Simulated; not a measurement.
# O6Se2Ag6N2, PBE: a self-consistent calculation at fixed positions

Program: an electronic-structure code (development build), plane waves with its own PAW datasets. The cell matches entry 7109279 of the Crystallography Open Database, at 0.971 times its volume per atom.

## Input

Lengths are in Å, energies in eV and positions fractional. Keys for the starting density, mixing and convergence are left out.

```yaml
crystal:
  lattice:
    - [4.18957, 2.41885, 3.753551]
    - [-4.18957, 2.41885, 3.753551]
    - [0.0, -4.8377, 3.753551]
  atoms:
    - { symbol: O, position: [0.1848, 0.1373, 0.8483] }
    - { symbol: O, position: [0.8483, 0.1848, 0.1373] }
    - { symbol: O, position: [0.1373, 0.8483, 0.1848] }
    - { symbol: O, position: [0.3483, 0.6373, 0.6848] }
    - { symbol: O, position: [0.6373, 0.6848, 0.3483] }
    - { symbol: O, position: [0.6848, 0.3483, 0.6373] }
    - { symbol: Se, position: [0.0, 0.0, 0.0] }
    - { symbol: Se, position: [0.5, 0.5, 0.5] }
    - { symbol: Ag, position: [0.9859, 0.8343, 0.5198] }
    - { symbol: Ag, position: [0.5198, 0.9859, 0.8343] }
    - { symbol: Ag, position: [0.8343, 0.5198, 0.9859] }
    - { symbol: Ag, position: [0.0198, 0.3343, 0.4859] }
    - { symbol: Ag, position: [0.3343, 0.4859, 0.0198] }
    - { symbol: Ag, position: [0.4859, 0.0198, 0.3343] }
    - { symbol: "N", position: [0.8523, 0.8523, 0.8523] }
    - { symbol: "N", position: [0.3523, 0.3523, 0.3523] }
kpoints:
  mp_grid: { grid: [3, 3, 3], shift: [0.5, 0.5, 0.5] }
magnetization:
  spin_polarized: false
scf:
  occupations: { method: fermi_dirac }
  lower_state_search: "off"
hamiltonian:
  pseudopotentials: { kind: paw }
  xc: pbe
basis:
  ecutwfc: 420
```

## Result

- Free energy: -60638.6248 eV per cell, -3789.9141 eV per atom (its zero depends on the PAW datasets)
- Energy extrapolated to zero smearing: -60638.6241 eV per cell
- Valence electrons: 192
- k-points at the start of the run: 6
- Spin: not polarised

Electrons near each atom are the smooth valence density's integral over a sphere (radii in Å: O 0.95, Se 1.40, Ag 1.40, N 1.02). The spheres may overlap, only waves up to 11 Å⁻¹ are summed, and the values aren't ionic charges.

| Atom | Electrons |
|---|---|
| O 1 | 5.78 |
| O 2 | 5.78 |
| O 3 | 5.78 |
| O 4 | 5.78 |
| O 5 | 5.78 |
| O 6 | 5.78 |
| Se 7 | 18.11 |
| Se 8 | 18.11 |
| Ag 9 | 18.02 |
| Ag 10 | 18.02 |
| Ag 11 | 18.02 |
| Ag 12 | 18.02 |
| Ag 13 | 18.02 |
| Ag 14 | 18.02 |
| N 15 | 5.11 |
| N 16 | 5.11 |

Long-wave Fourier components of the smooth valence density, as the integral over the cell of the density times exp(-iG·r), in electrons:

| h k l | d, Å | Re | Im |
|---|---|---|---|
| 0 1 1 | 4.448 | 2.61 | 2.07 |
| 1 0 1 | 4.448 | 2.61 | 2.07 |
| 1 1 0 | 4.448 | 2.61 | 2.07 |
| 1 -1 0 | 4.190 | 11.2 | 0.00 |
| 0 1 -1 | 4.190 | 11.2 | 0.00 |
| 1 0 -1 | 4.190 | 11.2 | 0.00 |
| 0 2 0 | 3.050 | 46.5 | 20.1 |
| 2 0 0 | 3.050 | 46.5 | 20.1 |
| 0 0 2 | 3.050 | 46.5 | 20.1 |
| 0 2 1 | 2.796 | 33.7 | -17.9 |
| 2 0 1 | 2.796 | -33.7 | 17.9 |
| 0 1 2 | 2.796 | -33.7 | 17.9 |
| 1 0 2 | 2.796 | 33.7 | -17.9 |
| 1 2 0 | 2.796 | -33.7 | 17.9 |

This state isn't known to be the ground state.
